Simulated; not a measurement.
# K2HgO2, r2SCAN: a self-consistent calculation at fixed positions

Program: an electronic-structure code (development build), plane waves with its own PAW datasets. The cell is strained, with displaced atoms. It was generated, and needn't be a real material.

## Input

Lengths are in Å, energies in eV and positions fractional. Keys for the starting density, mixing and convergence are left out.

```yaml
crystal:
  lattice:
    - [-0.009805, 3.91865, -0.181916]
    - [3.962878, -0.009805, -0.076527]
    - [2.111745, 2.275832, -7.263606]
  atoms:
    - { symbol: K, position: [0.349407, 0.320387, 0.324319] }
    - { symbol: K, position: [0.685113, 0.633981, 0.692568] }
    - { symbol: Hg, position: [0.980625, 0.002133, 0.997021] }
    - { symbol: O, position: [0.108086, 0.114857, 0.712306] }
    - { symbol: O, position: [0.852123, 0.926779, 0.285112] }
kpoints:
  mp_grid: { grid: [5, 5, 3], shift: [0.5, 0.0, 0.5] }
magnetization:
  spin_polarized: false
scf:
  occupations: { method: gaussian, width: 0.2657 }
  lower_state_search: "off"
hamiltonian:
  pseudopotentials: { kind: paw }
  xc: r2scan
basis:
  ecutwfc: 500
```

## Result

- Free energy: -18050.2730 eV per cell, -3610.0546 eV per atom (its zero depends on the PAW datasets)
- Energy extrapolated to zero smearing: -18050.2730 eV per cell
- Valence electrons: 50
- k-points at the start of the run: 38
- Spin: not polarised

Electrons near each atom are the smooth valence density's integral over a sphere (radii in Å: K 1.40, Hg 1.40, O 0.95). The spheres may overlap, only waves up to 11 Å⁻¹ are summed, and the values aren't ionic charges.

| Atom | Electrons |
|---|---|
| K 1 | 7.88 |
| K 2 | 7.87 |
| Hg 3 | 18.69 |
| O 4 | 5.56 |
| O 5 | 5.54 |

Long-wave Fourier components of the smooth valence density, as the integral over the cell of the density times exp(-iG·r), in electrons:

| h k l | d, Å | Re | Im |
|---|---|---|---|
| 0 0 1 | 7.108 | 9.07 | 0.63 |
| 1 0 1 | 3.858 | 13.1 | 3.99 |
| 0 1 1 | 3.854 | 11.9 | -0.96 |
| 0 1 0 | 3.778 | 16.5 | -2.27 |
| 1 0 0 | 3.682 | 15.5 | 3.26 |
| 0 0 2 | 3.554 | -3.00 | 1.21 |
| 1 0 2 | 3.159 | 14.1 | -1.37 |
| 0 1 2 | 3.098 | 13.9 | 1.73 |
| 0 1 -1 | 2.983 | 15.6 | 2.43 |
| 1 0 -1 | 2.887 | 14.2 | -0.15 |
| 1 -1 0 | 2.792 | 28.7 | 1.36 |
| 1 1 1 | 2.771 | 28.6 | 1.33 |
| 1 1 2 | 2.666 | 3.01 | 1.80 |
| 1 -1 1 | 2.633 | 7.91 | 2.56 |

This state isn't known to be the ground state.
